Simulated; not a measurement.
# O8Cl2Si4Pr2, PBE +U: a self-consistent calculation at fixed positions

Program: an electronic-structure code (development build), plane waves with its own PAW datasets. The cell is a known structure type with other elements put in, at an estimated volume. It was generated, and needn't be a real material.

## Input

Lengths are in Å, energies in eV and positions fractional. Keys for the starting density, mixing and convergence are left out.

```yaml
crystal:
  lattice:
    - [4.439014, 0.0, 0.0]
    - [2.140059, 6.57863, 0.0]
    - [0.123145, 1.152617, 8.452925]
  atoms:
    - { symbol: O, position: [0.5147, 0.6298, 0.1855] }
    - { symbol: O, position: [0.4853, 0.3702, 0.8145] }
    - { symbol: Cl, position: [0.8544, 0.7972, 0.4576] }
    - { symbol: Cl, position: [0.1456, 0.2028, 0.5424] }
    - { symbol: Si, position: [0.842, 0.6482, 0.1468] }
    - { symbol: Si, position: [0.158, 0.3518, 0.8532] }
    - { symbol: O, position: [0.0906, 0.4653, 0.1796] }
    - { symbol: O, position: [0.9094, 0.5347, 0.8204] }
    - { symbol: O, position: [0.6314, 0.2337, 0.2105] }
    - { symbol: O, position: [0.3686, 0.7663, 0.7895] }
    - { symbol: O, position: [0.8358, 0.8485, 0.0789] }
    - { symbol: O, position: [0.1642, 0.1515, 0.9211] }
    - { symbol: Si, position: [0.4303, 0.4375, 0.196] }
    - { symbol: Si, position: [0.5697, 0.5625, 0.804] }
    - { symbol: Pr, position: [0.21005, 0.03378, 0.22147] }
    - { symbol: Pr, position: [0.78995, 0.96622, 0.77853] }
kpoints:
  mp_grid: { grid: [4, 3, 2], shift: [0.0, 0.0, 0.0] }
magnetization:
  spin_polarized: false
scf:
  occupations: { method: fermi_dirac }
hamiltonian:
  pseudopotentials: { kind: paw }
  xc: pbe
  hubbard:
    projectors: all-electron-ortho-atomic
    sites: [{ species: Pr, l: f, u: 5.38, j: 0.45 }]
basis:
  ecutwfc: 420
```

## Result

- Free energy: -23106.2496 eV per cell, -1444.1406 eV per atom (its zero depends on the PAW datasets)
- Energy extrapolated to zero smearing: -23106.0756 eV per cell
- Valence electrons: 104
- k-points at the start of the run: 14
- Spin: not polarised

Electrons near each atom are the smooth valence density's integral over a sphere (radii in Å: O 0.95, Cl 1.28, Si 1.40, Pr 1.40). The spheres may overlap, only waves up to 11 Å⁻¹ are summed, and the values aren't ionic charges.

| Atom | Electrons |
|---|---|
| O 1 | 6.17 |
| O 2 | 6.17 |
| Cl 3 | 6.20 |
| Cl 4 | 6.20 |
| Si 5 | 9.10 |
| Si 6 | 9.10 |
| O 7 | 6.29 |
| O 8 | 6.29 |
| O 9 | 5.99 |
| O 10 | 5.99 |
| O 11 | 5.97 |
| O 12 | 5.97 |
| Si 13 | 9.00 |
| Si 14 | 9.00 |
| Pr 15 | 10.34 |
| Pr 16 | 10.34 |

Eigenvalues of the Hubbard occupation matrices (for one spin):

- Pr 15 4f: 0.01 0.01 0.01 0.01 0.01 0.25 1.00
- Pr 16 4f: 0.01 0.01 0.01 0.01 0.01 0.25 1.00

Long-wave Fourier components of the smooth valence density, as its integral over the cell times exp(-iG·r), in electrons:

| h k l | d, Å | Re | Im |
|---|---|---|---|
| 0 0 1 | 8.453 | 20.4 | 0.00 |
| 0 1 0 | 6.518 | 4.11 | 0.00 |
| 0 1 1 | 5.536 | -6.01 | 0.00 |
| 0 1 -1 | 4.854 | -3.68 | 0.00 |
| 0 0 2 | 4.226 | -27.3 | 0.00 |
| 1 0 0 | 4.220 | 5.27 | 0.00 |
| 1 1 0 | 4.183 | -6.85 | 0.00 |
| 1 1 1 | 3.840 | -2.18 | 0.00 |
| 1 0 -1 | 3.819 | 1.68 | 0.00 |
| 0 1 2 | 3.788 | 6.41 | 0.00 |
| 1 0 1 | 3.733 | -5.88 | 0.00 |
| 1 1 -1 | 3.665 | 2.97 | 0.00 |
| 0 1 -2 | 3.346 | 2.79 | 0.00 |
| 0 2 0 | 3.259 | 1.54 | 0.00 |

This state isn't known to be the ground state.
